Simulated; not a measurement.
# SnCu2Se4Bi, a composed functional: a self-consistent calculation at fixed positions

Program: an electronic-structure code (development build), plane waves with its own PAW datasets. The cell is a crystal's, with a point defect. It was generated, and needn't be a real material.

## Input

Lengths are in Å, energies in eV and positions fractional. Keys for the starting density, mixing and convergence are left out.

```yaml
crystal:
  lattice:
    - [0.112761, 5.933949, -0.064334]
    - [6.075801, 0.112761, -0.021617]
    - [3.115825, 3.087471, -5.926892]
  atoms:
    - { symbol: Sn, position: [0.500912, 0.497755, 0.012353] }
    - { symbol: Cu, position: [0.622826, 0.627231, 0.261247] }
    - { symbol: Se, position: [0.365445, 0.876831, 0.749671] }
    - { symbol: Se, position: [0.099608, 0.087459, 0.276995] }
    - { symbol: Se, position: [0.910679, 0.380044, 0.730981] }
    - { symbol: Se, position: [0.753133, 0.255505, 0.488035] }
    - { symbol: Cu, position: [0.24064, 0.7453, 0.497223] }
    - { symbol: Bi, position: [0.983297, 0.987251, 0.01825] }
kpoints:
  mp_grid: { grid: [2, 2, 2], shift: [0, 0, 0] }
magnetization:
  spin_polarized: false
scf:
  occupations: { method: cold, width: 0.011 }
hamiltonian:
  pseudopotentials: { kind: paw }
  xc:
    exchange: pbe
    correlation: pbe
    exx: [{ coeff: 0.355, omega: 0.452 }, { coeff: 0.136 }]
basis:
  ecutwfc: 420
```

## Result

The hybrid ran on the mesh above. Its free energy and density were then corrected to a 4×4×3 mesh, by adding the change that a PBE run showed between the two meshes.

- Free energy: -53559.0986 eV per cell, -6694.8873 eV per atom (its zero depends on the PAW datasets)
- Valence electrons: 131
- k-points at the start of the run: 8
- Spin: not polarised

Electrons near each atom are the smooth valence density's integral over a sphere (radii in Å: Sn 1.40, Cu 1.40, Se 1.40, Bi 1.40). The spheres may overlap, only waves up to 11 Å⁻¹ are summed, and the values aren't ionic charges.

| Atom | Electrons |
|---|---|
| Sn 1 | 12.14 |
| Cu 2 | 18.56 |
| Se 3 | 15.10 |
| Se 4 | 15.09 |
| Se 5 | 15.07 |
| Se 6 | 14.97 |
| Cu 7 | 18.49 |
| Bi 8 | 12.98 |

Long-wave Fourier components of the smooth valence density, as its integral over the cell times exp(-iG·r), in electrons:

| h k l | d, Å | Re | Im |
|---|---|---|---|
| 0 0 1 | 5.883 | -13.3 | -6.94 |
| 0 1 1 | 5.411 | 5.76 | -1.33 |
| 0 1 0 | 5.382 | -1.02 | 9.60 |
| 1 0 1 | 5.342 | 4.67 | 7.68 |
| 1 0 0 | 5.250 | 3.02 | -1.15 |
| 1 1 1 | 4.324 | -11.9 | -4.85 |
| 1 -1 0 | 4.165 | -5.14 | 0.43 |
| 1 1 2 | 3.519 | 46.5 | 52.4 |
| 1 1 0 | 3.451 | 47.0 | -47.1 |
| 1 -1 1 | 3.417 | 41.3 | -50.2 |
| 1 -1 -1 | 3.383 | 44.8 | 51.0 |
| 0 1 2 | 3.304 | 0.10 | 1.94 |
| 1 0 2 | 3.304 | 2.31 | -5.65 |
| 0 1 -1 | 3.285 | -3.55 | -2.65 |

This state isn't known to be the ground state.
